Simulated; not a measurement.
# P6Ga2, PBE: a self-consistent calculation at fixed positions

Program: an electronic-structure code (development build), plane waves with its own PAW datasets. The cell is a known structure type with other elements put in, then strained and with its atoms displaced. It was generated, and needn't be a real material.

## Input

Lengths are in Å, energies in eV and positions fractional. Keys for the starting density, mixing and convergence are left out.

```yaml
crystal:
  lattice:
    - [4.234523, 3.351946, 0.002678]
    - [4.237578, -3.355802, -0.001073]
    - [2.084494, -0.003636, -4.804511]
  atoms:
    - { symbol: P, position: [0.037927, 0.934002, 0.699394] }
    - { symbol: P, position: [0.00953, 0.940253, 0.296745] }
    - { symbol: Ga, position: [0.363543, 0.341788, 0.884148] }
    - { symbol: Ga, position: [0.695881, 0.639107, 0.085504] }
    - { symbol: P, position: [0.385301, 0.907972, 0.697579] }
    - { symbol: P, position: [0.100584, 0.602889, 0.34389] }
    - { symbol: P, position: [0.645373, 0.123324, 0.286976] }
    - { symbol: P, position: [0.886795, 0.42108, 0.653032] }
kpoints:
  mp_grid: { grid: [4, 4, 4], shift: [0.5, 0.0, 0.0] }
magnetization:
  spin_polarized: false
scf:
  occupations: { method: cold, width: 0.026 }
  lower_state_search: "off"
hamiltonian:
  pseudopotentials: { kind: paw }
  xc: pbe
basis:
  ecutwfc: 420
```

## Result

- Free energy: -12093.2118 eV per cell, -1511.6515 eV per atom (its zero depends on the PAW datasets)
- Energy extrapolated to zero smearing: -12093.2118 eV per cell
- Valence electrons: 56
- k-points at the start of the run: 32
- Spin: not polarised

Electrons near each atom are the smooth valence density's integral over a sphere (radii in Å: P 1.39, Ga 1.40). The spheres may overlap, only waves up to 11 Å⁻¹ are summed, and the values aren't ionic charges.

| Atom | Electrons |
|---|---|
| P 1 | 5.25 |
| P 2 | 5.85 |
| Ga 3 | 11.71 |
| Ga 4 | 11.80 |
| P 5 | 5.04 |
| P 6 | 5.86 |
| P 7 | 4.82 |
| P 8 | 5.04 |

Long-wave Fourier components of the smooth valence density, as its integral over the cell times exp(-iG·r), in electrons:

| h k l | d, Å | Re | Im |
|---|---|---|---|
| 0 1 0 | 5.079 | -7.29 | 1.82 |
| 1 0 0 | 5.077 | -3.45 | 1.71 |
| 0 0 1 | 4.805 | 10.0 | 1.50 |
| 0 1 1 | 4.059 | -1.06 | -0.88 |
| 1 0 1 | 4.053 | 0.61 | -0.58 |
| 1 1 0 | 3.886 | -4.96 | 2.44 |
| 1 1 1 | 3.866 | -8.36 | -0.70 |
| 1 -1 0 | 3.354 | 13.5 | -7.50 |
| 1 0 -1 | 3.111 | -19.4 | 5.28 |
| 0 1 -1 | 3.109 | -17.0 | -0.05 |
| 1 -1 -1 | 2.752 | 14.9 | -4.18 |
| 1 -1 1 | 2.749 | 15.1 | -1.27 |
| 1 2 1 | 2.578 | 14.5 | 0.00 |
| 2 1 1 | 2.576 | 14.1 | -2.97 |

This state isn't known to be the ground state.
